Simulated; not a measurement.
# C4B2N2, a composed functional: a self-consistent calculation at fixed positions

Program: an electronic-structure code (development build), plane waves with its own PAW datasets. The cell is strained, with displaced atoms. It was generated, and needn't be a real material.

## Input

Lengths are in Å, energies in eV and positions fractional. Keys for the starting density, mixing and convergence are left out.

```yaml
crystal:
  lattice:
    - [3.571384, -0.00324, 0.010667]
    - [-0.003281, 3.620142, 0.002277]
    - [0.010664, 0.002248, 3.568115]
  atoms:
    - { symbol: C, position: [0.482648, 0.269102, 0.246236] }
    - { symbol: C, position: [0.48926, 0.774916, 0.767932] }
    - { symbol: B, position: [0.038326, 0.723985, 0.261472] }
    - { symbol: B, position: [0.972877, 0.281084, 0.731517] }
    - { symbol: "N", position: [0.275143, 0.996465, 0.981354] }
    - { symbol: "N", position: [0.711982, 0.974202, 0.499906] }
    - { symbol: C, position: [0.714384, 0.50002, 0.976802] }
    - { symbol: C, position: [0.27759, 0.551541, 0.485876] }
kpoints:
  mp_grid: { grid: [5, 5, 5], shift: [0.5, 0.5, 0.5] }
magnetization:
  spin_polarized: false
scf:
  occupations: { method: gaussian, width: 0.0591 }
  lower_state_search: "off"
hamiltonian:
  pseudopotentials: { kind: paw }
  xc: { exchange: r2scan, correlation: pbe }
basis:
  ecutwfc: 500
```

## Result

- Free energy: -2087.9064 eV per cell, -260.9883 eV per atom (its zero depends on the PAW datasets)
- Energy extrapolated to zero smearing: -2087.9064 eV per cell
- Valence electrons: 32
- k-points at the start of the run: 63
- Spin: not polarised

Electrons near each atom are the smooth valence density's integral over a sphere (radii in Å: C 1.06, B 1.15, N 1.02). The spheres may overlap, only waves up to 11 Å⁻¹ are summed, and the values aren't ionic charges.

| Atom | Electrons |
|---|---|
| C 1 | 4.52 |
| C 2 | 5.32 |
| B 3 | 4.25 |
| B 4 | 3.82 |
| N 5 | 5.62 |
| N 6 | 5.44 |
| C 7 | 4.83 |
| C 8 | 5.02 |

Long-wave Fourier components of the smooth valence density, as the integral over the cell of the density times exp(-iG·r), in electrons:

| h k l | d, Å | Re | Im |
|---|---|---|---|
| 0 1 0 | 3.620 | 1.33 | 1.63 |
| 1 0 0 | 3.571 | -4.31 | -0.63 |
| 0 0 1 | 3.568 | -0.02 | 0.58 |
| 1 -1 0 | 2.545 | -1.48 | 0.08 |
| 0 1 1 | 2.543 | -1.37 | -0.17 |
| 1 1 0 | 2.540 | -0.20 | -0.37 |
| 0 1 -1 | 2.540 | 1.41 | -1.54 |
| 1 0 1 | 2.532 | -0.95 | -1.70 |
| 1 0 -1 | 2.517 | 0.33 | -1.48 |
| 1 -1 1 | 2.075 | -2.70 | -7.87 |
| 1 1 1 | 2.074 | 4.66 | -7.44 |
| 1 -1 -1 | 2.068 | 3.40 | -6.80 |
| 1 1 -1 | 2.064 | -4.20 | -6.93 |
| 0 2 0 | 1.810 | 2.78 | 0.55 |

This state isn't known to be the ground state.
